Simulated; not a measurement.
# Yb6Si2, PBE: a self-consistent calculation at fixed positions

Program: an electronic-structure code (development build), plane waves with its own PAW datasets. The cell is a known structure type with other elements put in, at an estimated volume. It was generated, and needn't be a real material.

## Input

Lengths are in Å, energies in eV and positions fractional. Keys for the starting density, mixing and convergence are left out.

```yaml
crystal:
  lattice:
    - [0.0, 6.0811921, 0.0]
    - [6.0811921, 0.0, 0.0]
    - [3.04059656, 3.04059656, -4.37970838]
  atoms:
    - { symbol: Yb, position: [0.726, 0.226, 0.0] }
    - { symbol: Yb, position: [0.226, 0.274, 0.0] }
    - { symbol: Yb, position: [0.274, 0.774, 0.0] }
    - { symbol: Yb, position: [0.774, 0.726, 0.0] }
    - { symbol: Yb, position: [0.75, 0.25, 0.5] }
    - { symbol: Yb, position: [0.25, 0.75, 0.5] }
    - { symbol: Si, position: [0.25, 0.25, 0.5] }
    - { symbol: Si, position: [0.75, 0.75, 0.5] }
kpoints:
  mp_grid: { grid: [4, 4, 4], shift: [0.0, 0.0, 0.0] }
magnetization:
  spin_polarized: true
scf:
  occupations: { method: tetrahedron }
hamiltonian:
  pseudopotentials: { kind: paw }
  xc: pbe
basis:
  ecutwfc: 420
```

## Result

- Free energy: -84041.9954 eV per cell, -10505.2494 eV per atom (its zero depends on the PAW datasets)
- Valence electrons: 152
- k-points at the start of the run: 13
- Spin: collinear, with every site's spin moment under 0.01 μB

Electrons near each atom are the smooth valence density's integral over a sphere (radii in Å: Yb 1.40, Si 1.40). The spheres may overlap, only waves up to 11 Å⁻¹ are summed, and the values aren't ionic charges.

| Atom | Electrons |
|---|---|
| Yb 1 | 22.35 |
| Yb 2 | 22.35 |
| Yb 3 | 22.35 |
| Yb 4 | 22.35 |
| Yb 5 | 22.36 |
| Yb 6 | 22.36 |
| Si 7 | 3.36 |
| Si 8 | 3.36 |

Long-wave Fourier components of the smooth valence density, as its integral over the cell times exp(-iG·r), in electrons:

| h k l | d, Å | Re | Im |
|---|---|---|---|
| 0 0 1 | 4.380 | 34.7 | 0.00 |
| 1 1 1 | 4.300 | -36.4 | 0.00 |
| 1 -1 0 | 4.300 | -36.4 | 0.00 |
| 1 1 2 | 3.068 | 29.3 | 0.00 |
| 1 1 0 | 3.068 | 29.3 | 0.00 |
| 1 -1 1 | 3.068 | 29.3 | 0.00 |
| 1 -1 -1 | 3.068 | 29.3 | 0.00 |
| 0 2 1 | 3.041 | -27.7 | 0.00 |
| 2 0 1 | 3.041 | -27.7 | 0.00 |
| 1 2 2 | 2.597 | 17.5 | 0.00 |
| 1 -2 0 | 2.597 | -17.5 | 0.00 |
| 1 -2 -1 | 2.597 | -17.5 | 0.00 |
| 2 1 2 | 2.597 | -17.5 | 0.00 |
| 2 -1 0 | 2.597 | 17.5 | 0.00 |

This state isn't known to be the ground state.
